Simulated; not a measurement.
# Pt2Sn2, a composed functional: a self-consistent calculation at fixed positions

Program: an electronic-structure code (development build), plane waves with its own PAW datasets. The cell is a known structure type with other elements put in, at an estimated volume, with no exact symmetry. It was generated, and needn't be a real material.

## Input

Lengths are in Å, energies in eV and positions fractional. Keys for the starting density, mixing and convergence are left out.

```yaml
crystal:
  lattice:
    - [4.24431663, -0.03117251, 0.10735446]
    - [-2.14915377, 3.60417511, 0.0612766]
    - [0.1424052, 0.17607532, 5.36646053]
  atoms:
    - { symbol: Pt, position: [0.135095, 0.08691, 0.014423] }
    - { symbol: Pt, position: [0.959428, 0.006524, 0.536965] }
    - { symbol: Sn, position: [0.469829, 0.684676, 0.270609] }
    - { symbol: Sn, position: [0.665062, 0.295562, 0.789915] }
kpoints:
  mp_grid: { grid: [5, 5, 4], shift: [0.5, 0.0, 0.5] }
magnetization:
  spin_polarized: false
scf:
  occupations: { method: fermi_dirac }
  lower_state_search: "off"
hamiltonian:
  pseudopotentials: { kind: paw }
  xc: { exchange: { b88: 0.53, rpbe: 0.47 }, correlation: pbesol }
basis:
  ecutwfc: 420
```

## Result

- Free energy: -37229.2489 eV per cell, -9307.3122 eV per atom (its zero depends on the PAW datasets)
- Energy extrapolated to zero smearing: -37229.2183 eV per cell
- Valence electrons: 64
- k-points at the start of the run: 50
- Spin: not polarised

Electrons near each atom are the smooth valence density's integral over a sphere (radii in Å: Pt 1.40, Sn 1.40). The spheres may overlap, only waves up to 11 Å⁻¹ are summed, and the values aren't ionic charges.

| Atom | Electrons |
|---|---|
| Pt 1 | 17.41 |
| Pt 2 | 17.25 |
| Sn 3 | 12.47 |
| Sn 4 | 12.70 |

Long-wave Fourier components of the smooth valence density, as its integral over the cell times exp(-iG·r), in electrons:

| h k l | d, Å | Re | Im |
|---|---|---|---|
| 0 0 1 | 5.353 | 1.71 | 1.88 |
| 1 -1 0 | 3.677 | 20.0 | 2.27 |
| 1 0 0 | 3.621 | 6.55 | 0.01 |
| 0 1 0 | 3.583 | 16.9 | -7.45 |
| 1 0 1 | 3.114 | -13.2 | -3.47 |
| 0 1 1 | 3.071 | 13.3 | -5.61 |
| 1 -1 1 | 3.048 | 11.3 | -14.8 |
| 1 -1 -1 | 3.014 | -14.0 | -3.25 |
| 1 0 -1 | 2.896 | 6.33 | -14.2 |
| 0 1 -1 | 2.891 | -15.5 | -10.4 |
| 0 0 2 | 2.676 | 4.69 | -0.66 |
| 1 0 2 | 2.237 | 17.6 | -14.6 |
| 0 1 2 | 2.215 | 17.4 | -10.3 |
| 1 -1 2 | 2.176 | 16.6 | -7.92 |

This state isn't known to be the ground state.
